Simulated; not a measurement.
# Zr6Al2Fe, PBE: a self-consistent calculation at fixed positions

Program: an electronic-structure code (development build), plane waves with its own PAW datasets. The cell is a slab in vacuum. It was generated, and needn't be a real material.

## Input

Lengths are in Å, energies in eV and positions fractional. Keys for the starting density, mixing and convergence are left out.

```yaml
crystal:
  lattice:
    - [7.978725, 0.0, 0.0]
    - [-3.88268, -7.570472, 0.0]
    - [0.0, 0.0, 12.230593]
  atoms:
    - { symbol: Zr, position: [0.962045, 0.168127, 0.107966] }
    - { symbol: Zr, position: [0.639941, 0.547242, 0.226127] }
    - { symbol: Zr, position: [0.228858, 0.969153, 0.038037] }
    - { symbol: Al, position: [0.62434, 0.235952, 0.12285] }
    - { symbol: Al, position: [0.251713, 0.482384, 0.207858] }
    - { symbol: Fe, position: [0.921536, 0.855381, 0.169794] }
    - { symbol: Zr, position: [0.964667, 0.548762, 0.078361] }
    - { symbol: Zr, position: [0.404942, 0.397406, 0.01321] }
    - { symbol: Zr, position: [0.524309, 0.852711, 0.161363] }
kpoints:
  mp_grid: { grid: [3, 3, 1], shift: [0.5, 0.0, 0.0] }
magnetization:
  spin_polarized: false
scf:
  occupations: { method: fermi_dirac }
  lower_state_search: "off"
hamiltonian:
  pseudopotentials: { kind: paw }
  xc: pbe
basis:
  ecutwfc: 420
```

## Result

- Free energy: -30645.0015 eV per cell, -3405.0002 eV per atom (its zero depends on the PAW datasets)
- Energy extrapolated to zero smearing: -30644.6839 eV per cell
- Valence electrons: 94
- k-points at the start of the run: 5
- Spin: not polarised

Electrons near each atom are the smooth valence density's integral over a sphere (radii in Å: Zr 1.40, Al 1.40, Fe 1.40). The spheres may overlap, only waves up to 11 Å⁻¹ are summed, and the values aren't ionic charges.

| Atom | Electrons |
|---|---|
| Zr 1 | 9.89 |
| Zr 2 | 9.97 |
| Zr 3 | 9.86 |
| Al 4 | 2.03 |
| Al 5 | 1.98 |
| Fe 6 | 15.42 |
| Zr 7 | 9.83 |
| Zr 8 | 9.85 |
| Zr 9 | 9.78 |

Long-wave Fourier components of the smooth valence density, as its integral over the cell times exp(-iG·r), in electrons:

| h k l | d, Å | Re | Im |
|---|---|---|---|
| 0 0 1 | 12.231 | 59.3 | -55.6 |
| 0 1 0 | 7.571 | 0.64 | 10.4 |
| 1 0 0 | 7.099 | 7.90 | 4.61 |
| 1 -1 0 | 7.017 | 19.5 | -7.74 |
| 0 1 1 | 6.437 | 16.7 | -1.41 |
| 0 1 -1 | 6.437 | -11.4 | 2.21 |
| 1 0 1 | 6.140 | 21.4 | -11.3 |
| 1 0 -1 | 6.140 | -5.35 | 0.73 |
| 0 0 2 | 6.115 | 2.68 | -51.8 |
| 1 -1 1 | 6.087 | 7.04 | -20.0 |
| 1 -1 -1 | 6.087 | 9.11 | 6.96 |
| 0 1 2 | 4.757 | 8.91 | -23.5 |
| 0 1 -2 | 4.757 | -9.58 | -6.67 |
| 1 0 2 | 4.633 | 10.5 | -33.9 |

This state isn't known to be the ground state.
